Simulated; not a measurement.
# As2Al2F9Sr2, a composed functional: a self-consistent calculation at fixed positions

Program: an electronic-structure code (development build), plane waves with its own PAW datasets. The cell is a known structure type with other elements put in, at an estimated volume. It was generated, and needn't be a real material.

## Input

Lengths are in Å, energies in eV and positions fractional. Keys for the starting density, mixing and convergence are left out.

```yaml
crystal:
  lattice:
    - [7.153868, 0.0, 0.0]
    - [-0.734702, 8.080875, 0.0]
    - [-1.558248, -1.621565, 4.433315]
  atoms:
    - { symbol: As, position: [0.8555, 0.2769, 0.1248] }
    - { symbol: As, position: [0.1445, 0.7231, 0.8752] }
    - { symbol: Al, position: [0.7241, 0.4694, 0.6738] }
    - { symbol: Al, position: [0.2759, 0.5306, 0.3262] }
    - { symbol: F, position: [0.79, 0.2812, 0.436] }
    - { symbol: F, position: [0.21, 0.7188, 0.564] }
    - { symbol: F, position: [0.772, 0.1098, 0.878] }
    - { symbol: F, position: [0.228, 0.8902, 0.122] }
    - { symbol: F, position: [0.762, 0.432, 0.041] }
    - { symbol: F, position: [0.238, 0.568, 0.959] }
    - { symbol: F, position: [0.913, 0.6721, 0.792] }
    - { symbol: F, position: [0.087, 0.3279, 0.208] }
    - { symbol: F, position: [0.5, 0.5, 0.5] }
    - { symbol: Sr, position: [0.7033, 0.8477, 0.2835] }
    - { symbol: Sr, position: [0.2967, 0.1523, 0.7165] }
kpoints:
  mp_grid: { grid: [3, 3, 4], shift: [0.5, 0.5, 0.5] }
magnetization:
  spin_polarized: false
scf:
  occupations: { method: cold, width: 0.0742 }
  lower_state_search: "off"
hamiltonian:
  pseudopotentials: { kind: paw }
  xc: { exchange: r2scan, correlation: pbe }
basis:
  ecutwfc: 500
```

## Result

- Free energy: -25179.1400 eV per cell, -1678.6093 eV per atom (its zero depends on the PAW datasets)
- Energy extrapolated to zero smearing: -25179.1404 eV per cell
- Valence electrons: 119
- k-points at the start of the run: 18
- Spin: not polarised

Electrons near each atom are the smooth valence density's integral over a sphere (radii in Å: As 1.40, Al 1.40, F 0.96, Sr 1.40). The spheres may overlap, only waves up to 11 Å⁻¹ are summed, and the values aren't ionic charges.

| Atom | Electrons |
|---|---|
| As 1 | 19.50 |
| As 2 | 19.50 |
| Al 3 | 3.94 |
| Al 4 | 3.94 |
| F 5 | 6.90 |
| F 6 | 6.90 |
| F 7 | 7.17 |
| F 8 | 7.17 |
| F 9 | 7.02 |
| F 10 | 7.02 |
| F 11 | 7.06 |
| F 12 | 7.06 |
| F 13 | 6.94 |
| Sr 14 | 8.00 |
| Sr 15 | 8.00 |

Long-wave Fourier components of the smooth valence density, as its integral over the cell times exp(-iG·r), in electrons:

| h k l | d, Å | Re | Im |
|---|---|---|---|
| 0 1 0 | 7.589 | -16.4 | 0.00 |
| 1 0 0 | 6.653 | 21.8 | 0.00 |
| 1 -1 0 | 5.595 | -32.0 | 0.00 |
| 0 1 -1 | 4.573 | 16.5 | 0.00 |
| 1 1 0 | 4.566 | 24.9 | 0.00 |
| 1 0 -1 | 4.508 | 2.91 | 0.00 |
| 0 0 1 | 4.433 | 19.3 | 0.00 |
| 1 1 -1 | 4.297 | 27.8 | 0.00 |
| 0 2 0 | 3.795 | -25.0 | 0.00 |
| 1 -2 0 | 3.627 | -11.8 | 0.00 |
| 1 -1 -1 | 3.558 | -38.6 | 0.00 |
| 0 2 -1 | 3.547 | -38.4 | 0.00 |
| 1 -1 1 | 3.397 | -0.76 | 0.00 |
| 0 1 1 | 3.358 | -17.3 | 0.00 |

This state isn't known to be the ground state.
